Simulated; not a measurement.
# Se4K2Nb2, PBE +U: a self-consistent calculation at fixed positions

Program: an electronic-structure code (development build), plane waves with its own PAW datasets. The cell is a known structure type with other elements put in, at an estimated volume. It was generated, and needn't be a real material.

## Input

Lengths are in Å, energies in eV and positions fractional. Keys for the starting density, mixing and convergence are left out.

```yaml
crystal:
  lattice:
    - [1.73196, 2.999838, 0.0]
    - [-1.73196, 2.999838, 0.0]
    - [0.0, 0.0, 16.796651]
  atoms:
    - { symbol: Se, position: [0.3333, 0.3334, 0.153] }
    - { symbol: Se, position: [0.6666, 0.6667, 0.653] }
    - { symbol: Se, position: [0.3333, 0.3334, 0.347] }
    - { symbol: Se, position: [0.6667, 0.6667, 0.847] }
    - { symbol: K, position: [0.0, 0.0, 0.0] }
    - { symbol: K, position: [0.0, 0.0, 0.5] }
    - { symbol: Nb, position: [0.0, 0.0, 0.25], spin: 1.0 }
    - { symbol: Nb, position: [0.0, 0.0, 0.75], spin: 1.0 }
kpoints:
  mp_grid: { grid: [6, 6, 1], shift: [0.0, 0.0, 0.0] }
magnetization:
  spin_polarized: true
scf:
  occupations: { method: fermi_dirac }
hamiltonian:
  pseudopotentials: { kind: paw }
  xc: pbe
  hubbard:
    sites: [{ species: Nb, l: d, u_eff: 1.03 }]
    projectors: all-electron-ortho-atomic
basis:
  ecutwfc: 420
```

## Result

- Free energy: -34061.5710 eV per cell, -4257.6964 eV per atom (its zero depends on the PAW datasets)
- Energy extrapolated to zero smearing: -34061.5673 eV per cell
- Valence electrons: 108
- k-points at the start of the run: 13
- Spin: collinear, with every site's spin moment under 0.01 μB

Electrons near each atom are the smooth valence density's integral over a sphere (radii in Å: Se 1.40, K 1.40, Nb 1.40). The spheres may overlap, only waves up to 11 Å⁻¹ are summed, and the values aren't ionic charges.

| Atom | Electrons |
|---|---|
| Se 1 | 15.27 |
| Se 2 | 15.27 |
| Se 3 | 15.27 |
| Se 4 | 15.27 |
| K 5 | 7.90 |
| K 6 | 7.90 |
| Nb 7 | 11.50 |
| Nb 8 | 11.50 |

Long-wave Fourier components of the smooth valence density, as its integral over the cell times exp(-iG·r), in electrons:

| h k l | d, Å | Re | Im |
|---|---|---|---|
| 0 0 2 | 8.398 | -28.4 | 0.00 |
| 0 0 4 | 4.199 | -9.01 | 0.00 |
| 0 1 0 | 3.000 | 1.84 | 0.01 |
| 1 0 0 | 3.000 | 1.85 | 0.00 |
| 1 1 0 | 3.000 | 1.85 | 0.00 |
| 0 1 1 | 2.953 | -30.7 | 0.01 |
| 0 1 -1 | 2.953 | 30.7 | -0.01 |
| 1 0 1 | 2.953 | -30.7 | 0.00 |
| 1 0 -1 | 2.953 | 30.7 | 0.01 |
| 1 1 1 | 2.953 | 30.7 | 0.00 |
| 1 1 -1 | 2.953 | -30.7 | 0.01 |
| 0 1 2 | 2.825 | 4.15 | 0.00 |
| 0 1 -2 | 2.825 | 4.15 | 0.00 |
| 1 0 2 | 2.825 | 4.15 | 0.01 |

This state isn't known to be the ground state.
